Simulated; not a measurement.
# S2Mo, PBE: a self-consistent calculation at fixed positions

Program: an electronic-structure code (development build), plane waves with its own PAW datasets. The cell is a known structure type with other elements put in, then strained and with its atoms displaced. It was generated, and needn't be a real material.

## Input

Lengths are in Å, energies in eV and positions fractional. Keys for the starting density, mixing and convergence are left out.

```yaml
crystal:
  lattice:
    - [3.041668, -0.001273, 0.022596]
    - [-1.521937, 2.757964, -0.007169]
    - [-1.476833, 0.929107, 6.11496]
  atoms:
    - { symbol: S, position: [0.776262, 0.277909, 0.253528] }
    - { symbol: Mo, position: [0.32234, 0.654168, 0.999525] }
    - { symbol: S, position: [0.599298, 0.456294, 0.751614] }
kpoints:
  mp_grid: { grid: [7, 7, 3], shift: [0.5, 0.0, 0.0] }
magnetization:
  spin_polarized: false
scf:
  occupations: { method: fermi_dirac, width: 0.0127 }
  lower_state_search: "off"
hamiltonian:
  pseudopotentials: { kind: paw }
  xc: pbe
basis:
  ecutwfc: 420
```

## Result

- Free energy: -6762.3573 eV per cell, -2254.1191 eV per atom (its zero depends on the PAW datasets)
- Energy extrapolated to zero smearing: -6762.3573 eV per cell
- Valence electrons: 26
- k-points at the start of the run: 74
- Spin: not polarised

Electrons near each atom are the smooth valence density's integral over a sphere (radii in Å: S 1.32, Mo 1.40). The spheres may overlap, only waves up to 11 Å⁻¹ are summed, and the values aren't ionic charges.

| Atom | Electrons |
|---|---|
| S 1 | 5.56 |
| Mo 2 | 13.18 |
| S 3 | 5.61 |

Long-wave Fourier components of the smooth valence density, as its integral over the cell times exp(-iG·r), in electrons:

| h k l | d, Å | Re | Im |
|---|---|---|---|
| 0 0 1 | 6.124 | 11.8 | 0.04 |
| 0 0 2 | 3.062 | 2.52 | 0.22 |
| 0 1 0 | 2.726 | -6.45 | 2.96 |
| 0 1 1 | 2.643 | -5.29 | 3.90 |
| 1 0 0 | 2.640 | -4.26 | -2.76 |
| 1 -1 -1 | 2.632 | -4.77 | 2.47 |
| 1 -1 0 | 2.567 | -3.87 | 4.06 |
| 1 0 -1 | 2.547 | -3.57 | -3.88 |
| 0 1 -1 | 2.361 | -2.17 | 5.92 |
| 1 0 1 | 2.318 | -1.82 | -6.40 |
| 1 -1 -2 | 2.293 | -2.12 | 5.88 |
| 0 1 2 | 2.209 | -1.50 | 5.69 |
| 1 -1 1 | 2.169 | -1.52 | 6.17 |
| 1 0 -2 | 2.141 | -1.36 | -6.03 |

This state isn't known to be the ground state.
